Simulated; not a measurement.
# W2, PBE: a self-consistent calculation at fixed positions

Program: an electronic-structure code (development build), plane waves with its own PAW datasets. The cell matches entry 9006491 of the Crystallography Open Database, at 0.997 times its volume per atom.

## Input

Lengths are in Å, energies in eV and positions fractional. Keys for the starting density, mixing and convergence are left out.

```yaml
crystal:
  lattice:
    - [0.0, 0.0, 3.1772348]
    - [3.1772348, 0.0, 0.0]
    - [0.0, 3.1772348, 0.0]
  atoms:
    - { symbol: W, position: [0.0, 0.0, 0.0] }
    - { symbol: W, position: [0.5, 0.5, 0.5] }
kpoints:
  mp_grid: { grid: [6, 6, 6], shift: [0.5, 0.5, 0.5] }
magnetization:
  spin_polarized: false
scf:
  occupations: { method: fermi_dirac }
hamiltonian:
  pseudopotentials: { kind: paw }
  xc: pbe
basis:
  ecutwfc: 420
```

## Result

- Free energy: -20769.6499 eV per cell, -10384.8249 eV per atom (its zero depends on the PAW datasets)
- Energy extrapolated to zero smearing: -20769.6396 eV per cell
- Valence electrons: 28
- k-points at the start of the run: 10
- Spin: not polarised

Electrons near each atom are the smooth valence density's integral over a sphere (radii in Å: W 1.40). The spheres may overlap, only waves up to 11 Å⁻¹ are summed, and the values aren't ionic charges.

| Atom | Electrons |
|---|---|
| W 1 | 12.64 |
| W 2 | 12.64 |

Long-wave Fourier components of the smooth valence density, as its integral over the cell times exp(-iG·r), in electrons:

| h k l | d, Å | Re | Im |
|---|---|---|---|
| 0 1 1 | 2.247 | 9.61 | 0.00 |
| 0 1 -1 | 2.247 | 9.61 | 0.00 |
| 1 0 1 | 2.247 | 9.61 | 0.00 |
| 1 0 -1 | 2.247 | 9.61 | 0.00 |
| 1 1 0 | 2.247 | 9.61 | 0.00 |
| 1 -1 0 | 2.247 | 9.61 | 0.00 |
| 0 0 2 | 1.589 | 4.33 | 0.00 |
| 0 2 0 | 1.589 | 4.33 | 0.00 |
| 2 0 0 | 1.589 | 4.33 | 0.00 |
| 1 1 2 | 1.297 | 2.05 | 0.00 |
| 1 1 -2 | 1.297 | 2.05 | 0.00 |
| 1 2 1 | 1.297 | 2.05 | 0.00 |
| 1 2 -1 | 1.297 | 2.05 | 0.00 |
| 1 -2 1 | 1.297 | 2.05 | 0.00 |

This state isn't known to be the ground state.
